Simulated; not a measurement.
# Te2MoRb6, PBE: a self-consistent calculation at fixed positions

Program: an electronic-structure code (development build), plane waves with its own PAW datasets. The cell is a known structure type with other elements put in, at an estimated volume. It was generated, and needn't be a real material.

## Input

Lengths are in Å, energies in eV and positions fractional. Keys for the starting density, mixing and convergence are left out.

```yaml
crystal:
  lattice:
    - [9.216486, 0.0, 0.0]
    - [-4.608243, 7.981716, 0.0]
    - [0.0, 0.0, 4.669267]
  atoms:
    - { symbol: Te, position: [0.3333, 0.6667, 0.0] }
    - { symbol: Te, position: [0.6667, 0.3333, 0.0] }
    - { symbol: Mo, position: [0.0, 0.0, 0.5] }
    - { symbol: Rb, position: [0.6126, 0.0, 0.5] }
    - { symbol: Rb, position: [0.3874, 0.3874, 0.5] }
    - { symbol: Rb, position: [0.0, 0.6126, 0.5] }
    - { symbol: Rb, position: [0.2386, 0.0, 0.0] }
    - { symbol: Rb, position: [0.7614, 0.7614, 0.0] }
    - { symbol: Rb, position: [0.0, 0.2386, 0.0] }
kpoints:
  mp_grid: { grid: [3, 3, 4], shift: [0.0, 0.0, 0.5] }
magnetization:
  spin_polarized: false
scf:
  occupations: { method: fermi_dirac, width: 0.0416 }
  lower_state_search: "off"
hamiltonian:
  pseudopotentials: { kind: paw }
  xc: pbe
basis:
  ecutwfc: 420
```

## Result

- Free energy: -38516.9203 eV per cell, -4279.6578 eV per atom (its zero depends on the PAW datasets)
- Energy extrapolated to zero smearing: -38516.8255 eV per cell
- Valence electrons: 100
- k-points at the start of the run: 8
- Spin: not polarised

Electrons near each atom are the smooth valence density's integral over a sphere (radii in Å: Te 1.40, Mo 1.40, Rb 1.40). The spheres may overlap, only waves up to 11 Å⁻¹ are summed, and the values aren't ionic charges.

| Atom | Electrons |
|---|---|
| Te 1 | 14.15 |
| Te 2 | 14.15 |
| Mo 3 | 12.47 |
| Rb 4 | 7.48 |
| Rb 5 | 7.48 |
| Rb 6 | 7.48 |
| Rb 7 | 7.52 |
| Rb 8 | 7.52 |
| Rb 9 | 7.52 |

Long-wave Fourier components of the smooth valence density, as its integral over the cell times exp(-iG·r), in electrons:

| h k l | d, Å | Re | Im |
|---|---|---|---|
| 0 1 0 | 7.982 | 2.79 | 0.00 |
| 1 0 0 | 7.982 | 2.79 | 0.00 |
| 1 -1 0 | 7.982 | 2.77 | 0.00 |
| 0 0 1 | 4.669 | 14.6 | 0.00 |
| 1 1 0 | 4.608 | 22.7 | 2.70 |
| 1 -2 0 | 4.608 | 22.7 | 2.70 |
| 2 -1 0 | 4.608 | 22.7 | -2.70 |
| 0 1 1 | 4.030 | -12.4 | 0.00 |
| 0 1 -1 | 4.030 | -12.4 | 0.00 |
| 1 0 1 | 4.030 | -12.4 | 0.00 |
| 1 0 -1 | 4.030 | -12.4 | 0.00 |
| 1 -1 1 | 4.030 | -12.5 | 0.00 |
| 1 -1 -1 | 4.030 | -12.5 | 0.00 |
| 0 2 0 | 3.991 | 0.05 | 0.00 |

This state isn't known to be the ground state.
